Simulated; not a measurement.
# CoAsCu2Ge4, HSE06: a self-consistent calculation at fixed positions

Program: an electronic-structure code (development build), plane waves with its own PAW datasets. The cell is a known structure type with other elements put in, at an estimated volume. It was generated, and needn't be a real material.

## Input

Lengths are in Å, energies in eV and positions fractional. Keys for the starting density, mixing and convergence are left out.

```yaml
crystal:
  lattice:
    - [0.0, 5.101339, 0.0]
    - [5.101339, 0.0, 0.0]
    - [2.55067, 2.55067, -4.998235]
  atoms:
    - { symbol: Co, position: [0.0, 0.0, 0.0] }
    - { symbol: As, position: [0.5, 0.5, 0.0] }
    - { symbol: Cu, position: [0.75, 0.25, 0.5] }
    - { symbol: Cu, position: [0.25, 0.75, 0.5] }
    - { symbol: Ge, position: [0.3931, 0.3931, 0.7534] }
    - { symbol: Ge, position: [0.6069, 0.1465, 0.2466] }
    - { symbol: Ge, position: [0.8535, 0.8535, 0.7534] }
    - { symbol: Ge, position: [0.1465, 0.6069, 0.2466] }
kpoints:
  mp_grid: { grid: [3, 3, 2], shift: [0, 0, 0] }
magnetization:
  spin_polarized: false
scf:
  occupations: { method: fermi_dirac, width: 0.0148 }
hamiltonian:
  pseudopotentials: { kind: paw }
  xc: hse06
basis:
  ecutwfc: 420
```

## Result

The hybrid ran on the mesh above. Its free energy and density were then corrected to a 4×4×4 mesh, by adding the change that a PBE run showed between the two meshes.

- Free energy: -40403.3992 eV per cell, -5050.4249 eV per atom (its zero depends on the PAW datasets)
- Valence electrons: 126
- k-points at the start of the run: 8
- Spin: not polarised

Electrons near each atom are the smooth valence density's integral over a sphere (radii in Å: Co 1.39, As 1.40, Cu 1.40, Ge 1.40). The spheres may overlap, only waves up to 11 Å⁻¹ are summed, and the values aren't ionic charges.

| Atom | Electrons |
|---|---|
| Co 1 | 16.84 |
| As 2 | 15.56 |
| Cu 3 | 19.16 |
| Cu 4 | 19.16 |
| Ge 5 | 13.62 |
| Ge 6 | 13.62 |
| Ge 7 | 13.62 |
| Ge 8 | 13.62 |

Long-wave Fourier components of the smooth valence density, as its integral over the cell times exp(-iG·r), in electrons:

| h k l | d, Å | Re | Im |
|---|---|---|---|
| 0 0 1 | 4.998 | -5.33 | 0.00 |
| 0 1 0 | 4.544 | -1.59 | -0.01 |
| 0 1 1 | 4.544 | -1.60 | 0.00 |
| 1 0 0 | 4.544 | -1.59 | -0.01 |
| 1 0 1 | 4.544 | -1.60 | 0.00 |
| 1 1 1 | 3.607 | -5.80 | -0.01 |
| 1 -1 0 | 3.607 | -5.79 | 0.00 |
| 1 1 0 | 2.925 | 51.3 | 37.5 |
| 1 1 2 | 2.925 | 51.3 | -37.5 |
| 1 -1 1 | 2.925 | 51.3 | 37.5 |
| 1 -1 -1 | 2.925 | 51.3 | -37.5 |
| 0 1 2 | 2.790 | 5.66 | -0.01 |
| 0 1 -1 | 2.790 | 5.67 | 0.00 |
| 1 0 2 | 2.790 | 5.66 | -0.01 |

This state isn't known to be the ground state.
